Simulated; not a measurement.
# Tl3Gd3Pd3, LDA: a self-consistent calculation at fixed positions

Program: an electronic-structure code (development build), plane waves with its own PAW datasets. The cell is a known structure type with other elements put in, at an estimated volume. It was generated, and needn't be a real material.

## Input

Lengths are in Å, energies in eV and positions fractional. Keys for the starting density, mixing and convergence are left out.

```yaml
crystal:
  lattice:
    - [7.970634, 0.0, 0.0]
    - [-3.985317, 6.902774, 0.0]
    - [0.0, 0.0, 3.821198]
  atoms:
    - { symbol: Tl, position: [0.245, 0.0, 0.0] }
    - { symbol: Tl, position: [0.755, 0.755, 0.0] }
    - { symbol: Tl, position: [0.0, 0.245, 0.0] }
    - { symbol: Gd, position: [0.585, 0.0, 0.5] }
    - { symbol: Gd, position: [0.415, 0.415, 0.5] }
    - { symbol: Gd, position: [0.0, 0.585, 0.5] }
    - { symbol: Pd, position: [0.3333, 0.6667, 0.0] }
    - { symbol: Pd, position: [0.6667, 0.3333, 0.0] }
    - { symbol: Pd, position: [0.0, 0.0, 0.5] }
kpoints:
  mp_grid: { grid: [3, 3, 5], shift: [0.0, 0.0, 0.5] }
magnetization:
  spin_polarized: false
scf:
  occupations: { method: fermi_dirac }
  lower_state_search: "off"
hamiltonian:
  pseudopotentials: { kind: paw }
  xc: lda
basis:
  ecutwfc: 420
```

## Result

- Free energy: -81340.1225 eV per cell, -9037.7914 eV per atom (its zero depends on the PAW datasets)
- Energy extrapolated to zero smearing: -81338.7948 eV per cell
- Valence electrons: 147
- k-points at the start of the run: 12
- Spin: not polarised

Electrons near each atom are the smooth valence density's integral over a sphere (radii in Å: Tl 1.40, Gd 1.40, Pd 1.40). The spheres may overlap, only waves up to 11 Å⁻¹ are summed, and the values aren't ionic charges.

| Atom | Electrons |
|---|---|
| Tl 1 | 11.43 |
| Tl 2 | 11.43 |
| Tl 3 | 11.43 |
| Gd 4 | 15.82 |
| Gd 5 | 15.82 |
| Gd 6 | 15.82 |
| Pd 7 | 17.25 |
| Pd 8 | 17.25 |
| Pd 9 | 17.43 |

Long-wave Fourier components of the smooth valence density, as its integral over the cell times exp(-iG·r), in electrons:

| h k l | d, Å | Re | Im |
|---|---|---|---|
| 0 1 0 | 6.903 | 0.59 | 0.00 |
| 1 0 0 | 6.903 | 0.59 | 0.00 |
| 1 -1 0 | 6.903 | 0.58 | 0.00 |
| 1 1 0 | 3.985 | 17.7 | 7.11 |
| 1 -2 0 | 3.985 | 17.7 | 7.11 |
| 2 -1 0 | 3.985 | 17.7 | -7.11 |
| 0 0 1 | 3.821 | 1.97 | 0.00 |
| 0 2 0 | 3.451 | 15.1 | 0.00 |
| 2 0 0 | 3.451 | 15.1 | 0.00 |
| 2 -2 0 | 3.451 | 15.1 | 0.00 |
| 0 1 1 | 3.343 | -8.84 | 0.00 |
| 0 1 -1 | 3.343 | -8.84 | 0.00 |
| 1 0 1 | 3.343 | -8.84 | 0.00 |
| 1 0 -1 | 3.343 | -8.84 | 0.00 |

This state isn't known to be the ground state.
